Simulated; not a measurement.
# La2O2I2, PBE0: a self-consistent calculation at fixed positions

Program: an electronic-structure code (development build), plane waves with its own PAW datasets. The cell is a known structure type with other elements put in, at an estimated volume. It was generated, and needn't be a real material.

## Input

Lengths are in Å, energies in eV and positions fractional. Keys for the starting density, mixing and convergence are left out.

```yaml
crystal:
  lattice:
    - [3.96541, 0.0, 0.0]
    - [0.0, 3.96541, 0.0]
    - [0.0, 0.0, 9.122529]
  atoms:
    - { symbol: La, position: [0.0, 0.5, 0.12] }
    - { symbol: La, position: [0.5, 0.0, 0.88] }
    - { symbol: O, position: [0.0, 0.0, 0.0] }
    - { symbol: O, position: [0.5, 0.5, 0.0] }
    - { symbol: I, position: [0.0, 0.5, 0.675] }
    - { symbol: I, position: [0.5, 0.0, 0.325] }
kpoints:
  mp_grid: { grid: [3, 3, 1], shift: [0, 0, 0] }
magnetization:
  spin_polarized: false
scf:
  occupations: { method: fermi_dirac }
hamiltonian:
  pseudopotentials: { kind: paw }
  xc: pbe0
basis:
  ecutwfc: 420
```

## Result

The hybrid ran on the mesh above. Its free energy and density were then corrected to a 5×5×2 mesh, by adding the change that a PBE run showed between the two meshes.

- Free energy: -28686.5286 eV per cell, -4781.0881 eV per atom (its zero depends on the PAW datasets)
- Valence electrons: 68
- k-points at the start of the run: 3
- Spin: not polarised

Electrons near each atom are the smooth valence density's integral over a sphere (radii in Å: La 1.40, O 0.95, I 1.40). The spheres may overlap, only waves up to 11 Å⁻¹ are summed, and the values aren't ionic charges.

| Atom | Electrons |
|---|---|
| La 1 | 8.42 |
| La 2 | 8.42 |
| O 3 | 5.86 |
| O 4 | 5.86 |
| I 5 | 15.19 |
| I 6 | 15.19 |

Long-wave Fourier components of the smooth valence density, as its integral over the cell times exp(-iG·r), in electrons:

| h k l | d, Å | Re | Im |
|---|---|---|---|
| 0 0 1 | 9.123 | 11.3 | 0.00 |
| 0 0 2 | 4.561 | -3.94 | 0.00 |
| 0 1 1 | 3.637 | 0.00 | -13.7 |
| 0 1 -1 | 3.637 | 0.00 | 13.7 |
| 1 0 1 | 3.637 | 0.00 | 13.7 |
| 1 0 -1 | 3.637 | 0.00 | -13.7 |
| 0 0 3 | 3.041 | 24.1 | 0.00 |
| 0 1 2 | 2.993 | 0.00 | 24.4 |
| 0 1 -2 | 2.993 | 0.00 | -24.4 |
| 1 0 2 | 2.993 | 0.00 | -24.4 |
| 1 0 -2 | 2.993 | 0.00 | 24.4 |
| 1 1 0 | 2.804 | -17.3 | 0.00 |
| 1 -1 0 | 2.804 | -17.3 | 0.00 |
| 1 1 1 | 2.680 | 11.9 | 0.00 |

This state isn't known to be the ground state.
